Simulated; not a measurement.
# LuB2Co3, HSE06: a self-consistent calculation at fixed positions

Program: an electronic-structure code (development build), plane waves with its own PAW datasets. The cell matches entry 1510620 of the Crystallography Open Database, at 1.011 times its volume per atom.

## Input

Lengths are in Å, energies in eV and positions fractional. Keys for the starting density, mixing and convergence are left out.

```yaml
crystal:
  lattice:
    - [4.977607, 0.0, 0.0]
    - [-2.488804, 4.310735, 0.0]
    - [0.0, 0.0, 3.046388]
  atoms:
    - { symbol: Lu, position: [0.0, 0.0, 0.0] }
    - { symbol: B, position: [0.3333, 0.6667, 0.0] }
    - { symbol: B, position: [0.6666, 0.3333, 0.0] }
    - { symbol: Co, position: [0.5, 0.0, 0.5], spin: 3.0 }
    - { symbol: Co, position: [0.5, 0.5, 0.5], spin: 3.0 }
    - { symbol: Co, position: [0.0, 0.5, 0.5], spin: 3.0 }
kpoints:
  mp_grid: { grid: [4, 4, 6], shift: [0, 0, 0] }
magnetization:
  spin_polarized: true
scf:
  occupations: { method: fermi_dirac }
hamiltonian:
  pseudopotentials: { kind: paw }
  xc: hse06
basis:
  ecutwfc: 420
```

## Result

- Free energy: -30418.6848 eV per cell, -5069.7808 eV per atom (its zero depends on the PAW datasets)
- Energy extrapolated to zero smearing: -30418.6655 eV per cell
- Valence electrons: 82
- k-points at the start of the run: 28
- Spin: collinear
- Total spin moment of the cell: about -1.1 μB

Electrons near each atom are the smooth valence density's integral over a sphere (radii in Å: Lu 1.40, B 1.15, Co 1.39). The spheres may overlap, only waves up to 11 Å⁻¹ are summed, and the values aren't ionic charges. The spin moments are the program's own, from other spheres that don't overlap.

| Atom | Electrons | Spin moment, μB |
|---|---|---|
| Lu 1 | 22.91 | 0.08 |
| B 2 | 3.01 | 0.03 |
| B 3 | 3.01 | 0.03 |
| Co 4 | 17.37 | 1.32 |
| Co 5 | 17.36 | -1.35 |
| Co 6 | 17.36 | -1.35 |

Long-wave Fourier components of the smooth valence density, as its integral over the cell times exp(-iG·r), in electrons:

| h k l | d, Å | Re | Im |
|---|---|---|---|
| 0 1 0 | 4.311 | 3.75 | 0.00 |
| 1 0 0 | 4.311 | 3.75 | 0.00 |
| 1 -1 0 | 4.311 | 3.75 | 0.00 |
| 0 0 1 | 3.046 | -18.0 | 0.00 |
| 1 1 0 | 2.489 | 5.63 | 0.00 |
| 1 -2 0 | 2.489 | 5.63 | 0.00 |
| 2 -1 0 | 2.489 | 5.67 | 0.00 |
| 0 1 1 | 2.488 | 25.5 | 0.00 |
| 0 1 -1 | 2.488 | 25.5 | 0.00 |
| 1 0 1 | 2.488 | 25.5 | 0.00 |
| 1 0 -1 | 2.488 | 25.5 | 0.00 |
| 1 -1 1 | 2.488 | 25.5 | 0.00 |
| 1 -1 -1 | 2.488 | 25.5 | 0.00 |
| 0 2 0 | 2.155 | 43.2 | 0.00 |

This state isn't known to be the ground state.
